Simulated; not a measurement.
# Sr2Cu3S2Bi2, PBE: a self-consistent calculation at fixed positions

Program: an electronic-structure code (development build), plane waves with its own PAW datasets. The cell is a known structure type with other elements put in, at an estimated volume. It was generated, and needn't be a real material.

## Input

Lengths are in Å, energies in eV and positions fractional. Keys for the starting density, mixing and convergence are left out.

```yaml
crystal:
  lattice:
    - [0.0, 4.355684, 0.0]
    - [4.355684, 0.0, 0.0]
    - [2.177842, 2.177842, -10.121131]
  atoms:
    - { symbol: Sr, position: [0.5921, 0.5921, 0.8158] }
    - { symbol: Sr, position: [0.4079, 0.4079, 0.1842] }
    - { symbol: Cu, position: [0.0, 0.0, 0.0] }
    - { symbol: S, position: [0.171, 0.171, 0.658] }
    - { symbol: S, position: [0.829, 0.829, 0.342] }
    - { symbol: Cu, position: [0.25, 0.75, 0.5] }
    - { symbol: Cu, position: [0.75, 0.25, 0.5] }
    - { symbol: Bi, position: [0.0, 0.5, 0.0] }
    - { symbol: Bi, position: [0.5, 0.0, 0.0] }
kpoints:
  mp_grid: { grid: [4, 4, 2], shift: [0.0, 0.0, 0.5] }
magnetization:
  spin_polarized: false
scf:
  occupations: { method: fermi_dirac }
  lower_state_search: "off"
hamiltonian:
  pseudopotentials: { kind: paw }
  xc: pbe
basis:
  ecutwfc: 420
```

## Result

- Free energy: -53554.4838 eV per cell, -5950.4982 eV per atom (its zero depends on the PAW datasets)
- Energy extrapolated to zero smearing: -53554.4440 eV per cell
- Valence electrons: 119
- k-points at the start of the run: 10
- Spin: not polarised

Electrons near each atom are the smooth valence density's integral over a sphere (radii in Å: Sr 1.40, Cu 1.40, S 1.32, Bi 1.40). The spheres may overlap, only waves up to 11 Å⁻¹ are summed, and the values aren't ionic charges.

| Atom | Electrons |
|---|---|
| Sr 1 | 8.28 |
| Sr 2 | 8.28 |
| Cu 3 | 20.21 |
| S 4 | 5.12 |
| S 5 | 5.12 |
| Cu 6 | 18.08 |
| Cu 7 | 18.08 |
| Bi 8 | 13.75 |
| Bi 9 | 13.75 |

Long-wave Fourier components of the smooth valence density, as its integral over the cell times exp(-iG·r), in electrons:

| h k l | d, Å | Re | Im |
|---|---|---|---|
| 0 0 1 | 10.121 | 10.8 | 0.00 |
| 0 0 2 | 5.061 | 61.2 | 0.00 |
| 0 1 0 | 4.258 | 9.50 | 0.00 |
| 0 1 1 | 4.258 | 9.50 | 0.00 |
| 1 0 0 | 4.258 | 9.50 | 0.00 |
| 1 0 1 | 4.258 | 9.50 | 0.00 |
| 0 1 2 | 3.659 | 10.5 | 0.00 |
| 0 1 -1 | 3.659 | 10.5 | 0.00 |
| 1 0 2 | 3.659 | 10.5 | 0.00 |
| 1 0 -1 | 3.659 | 10.5 | 0.00 |
| 0 0 3 | 3.374 | -1.44 | 0.00 |
| 1 1 1 | 3.080 | -16.1 | 0.00 |
| 1 -1 0 | 3.080 | -16.1 | 0.00 |
| 0 1 3 | 2.965 | 26.4 | 0.00 |

This state isn't known to be the ground state.
